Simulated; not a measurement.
# Hg2In4S8, a composed functional: a self-consistent calculation at fixed positions

Program: an electronic-structure code (development build), plane waves with its own PAW datasets. The cell is disordered. It was generated, and needn't be a real material.

## Input

Lengths are in Å, energies in eV and positions fractional. Keys for the starting density, mixing and convergence are left out.

```yaml
crystal:
  lattice:
    - [5.728066, 0.152391, -0.901285]
    - [-1.651347, 7.155491, 0.095677]
    - [0.523996, -0.153779, 8.096257]
  atoms:
    - { symbol: Hg, position: [0.546135, 0.594633, 0.027504] }
    - { symbol: Hg, position: [0.731395, 0.872482, 0.573852] }
    - { symbol: In, position: [0.15438, 0.276132, 0.135974] }
    - { symbol: In, position: [0.711527, 0.262111, 0.448154] }
    - { symbol: In, position: [0.420656, 0.935444, 0.208343] }
    - { symbol: In, position: [0.228514, 0.678362, 0.713608] }
    - { symbol: S, position: [0.050429, 0.640638, 0.042287] }
    - { symbol: S, position: [0.922456, 0.919657, 0.25684] }
    - { symbol: S, position: [0.936218, 0.952157, 0.910982] }
    - { symbol: S, position: [0.716777, 0.523027, 0.722475] }
    - { symbol: S, position: [0.398944, 0.059286, 0.862926] }
    - { symbol: S, position: [0.465269, 0.565863, 0.369378] }
    - { symbol: S, position: [0.018609, 0.603889, 0.368914] }
    - { symbol: S, position: [0.258881, 0.027239, 0.531432] }
kpoints:
  mp_grid: { grid: [3, 3, 3], shift: [0.5, 0.0, 0.5] }
magnetization:
  spin_polarized: false
scf:
  occupations: { method: fermi_dirac }
  lower_state_search: "off"
hamiltonian:
  pseudopotentials: { kind: paw }
  xc:
    exchange: { pbe: { weight: 1.0, kappa: 0.725, mu: 0.2047 } }
    correlation: pbe
basis:
  ecutwfc: 420
```

## Result

- Free energy: -57092.9148 eV per cell, -4078.0653 eV per atom (its zero depends on the PAW datasets)
- Energy extrapolated to zero smearing: -57092.7640 eV per cell
- Valence electrons: 140
- k-points at the start of the run: 14
- Spin: not polarised

Electrons near each atom are the smooth valence density's integral over a sphere (radii in Å: Hg 1.40, In 1.40, S 1.32). The spheres may overlap, only waves up to 11 Å⁻¹ are summed, and the values aren't ionic charges.

| Atom | Electrons |
|---|---|
| Hg 1 | 18.47 |
| Hg 2 | 18.46 |
| In 3 | 11.26 |
| In 4 | 11.27 |
| In 5 | 11.30 |
| In 6 | 11.23 |
| S 7 | 5.07 |
| S 8 | 5.08 |
| S 9 | 4.98 |
| S 10 | 5.05 |
| S 11 | 4.96 |
| S 12 | 5.06 |
| S 13 | 5.03 |
| S 14 | 5.03 |

Long-wave Fourier components of the smooth valence density, as the integral over the cell of the density times exp(-iG·r), in electrons:

| h k l | d, Å | Re | Im |
|---|---|---|---|
| 0 0 1 | 8.074 | -1.87 | -8.74 |
| 0 1 0 | 7.193 | 2.58 | 26.5 |
| 1 0 0 | 5.658 | -15.0 | 5.92 |
| 0 1 -1 | 5.478 | -2.34 | 1.59 |
| 0 1 1 | 5.269 | -29.5 | 1.27 |
| 1 -1 0 | 4.958 | 8.47 | 9.97 |
| 1 0 -1 | 4.862 | 1.27 | -22.7 |
| 1 0 1 | 4.434 | -11.0 | -18.3 |
| 1 -1 -1 | 4.340 | 14.4 | 1.62 |
| 1 -1 1 | 4.119 | 18.3 | -0.56 |
| 1 1 0 | 4.067 | 0.62 | -4.56 |
| 0 0 2 | 4.037 | 13.1 | -19.2 |
| 1 1 -1 | 3.775 | 12.7 | -24.4 |
| 0 2 0 | 3.596 | 4.64 | -4.01 |

This state isn't known to be the ground state.
